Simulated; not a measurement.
# Ag2Se3Al2, RPBE: a self-consistent calculation at fixed positions

Program: an electronic-structure code (development build), plane waves with its own PAW datasets. The cell is a crystal's, with a point defect. It was generated, and needn't be a real material.

## Input

Lengths are in Å, energies in eV and positions fractional. Keys for the starting density, mixing and convergence are left out.

```yaml
crystal:
  lattice:
    - [0.052923, 5.588751, 0.027547]
    - [6.247084, 0.052923, -0.010751]
    - [3.159706, 2.795978, -5.078011]
  atoms:
    - { symbol: Ag, position: [0.993195, 0.995842, 0.996243] }
    - { symbol: Ag, position: [0.757835, 0.243903, 0.497208] }
    - { symbol: Se, position: [0.606176, 0.129132, 0.254643] }
    - { symbol: Se, position: [0.869277, 0.851288, 0.75628] }
    - { symbol: Se, position: [0.141215, 0.620807, 0.261105] }
    - { symbol: Al, position: [0.506939, 0.499911, 0.98973] }
    - { symbol: Al, position: [0.239747, 0.745282, 0.495193] }
kpoints:
  mp_grid: { grid: [4, 4, 4], shift: [0.0, 0.0, 0.0] }
magnetization:
  spin_polarized: false
scf:
  occupations: { method: methfessel_paxton, width: 0.0381 }
  lower_state_search: "off"
hamiltonian:
  pseudopotentials: { kind: paw }
  xc: rpbe
basis:
  ecutwfc: 420
```

## Result

- Free energy: -32704.1230 eV per cell, -4672.0176 eV per atom (its zero depends on the PAW datasets)
- Energy extrapolated to zero smearing: -32704.1230 eV per cell
- Valence electrons: 92
- k-points at the start of the run: 36
- Spin: not polarised

Electrons near each atom are the smooth valence density's integral over a sphere (radii in Å: Ag 1.40, Se 1.40, Al 1.40). The spheres may overlap, only waves up to 11 Å⁻¹ are summed, and the values aren't ionic charges.

| Atom | Electrons |
|---|---|
| Ag 1 | 18.11 |
| Ag 2 | 18.14 |
| Se 3 | 15.25 |
| Se 4 | 15.34 |
| Se 5 | 15.28 |
| Al 6 | 2.09 |
| Al 7 | 2.11 |

Long-wave Fourier components of the smooth valence density, as its integral over the cell times exp(-iG·r), in electrons:

| h k l | d, Å | Re | Im |
|---|---|---|---|
| 0 1 1 | 5.332 | 2.90 | 24.2 |
| 0 1 0 | 5.314 | 23.0 | -3.60 |
| 0 0 1 | 5.086 | -0.81 | -13.5 |
| 1 0 0 | 4.918 | 22.6 | 23.1 |
| 1 0 1 | 4.877 | 1.93 | -1.31 |
| 1 1 1 | 4.202 | 12.8 | -1.69 |
| 1 -1 0 | 4.128 | -12.6 | -0.12 |
| 1 1 0 | 3.247 | 25.6 | 35.0 |
| 1 1 2 | 3.232 | 26.7 | -32.0 |
| 1 -1 -1 | 3.221 | 28.1 | -35.6 |
| 1 -1 1 | 3.190 | 30.0 | 33.3 |
| 0 2 1 | 3.123 | -6.27 | 0.56 |
| 0 1 2 | 2.985 | 5.76 | -19.8 |
| 0 1 -1 | 2.975 | 21.7 | 5.53 |

This state isn't known to be the ground state.
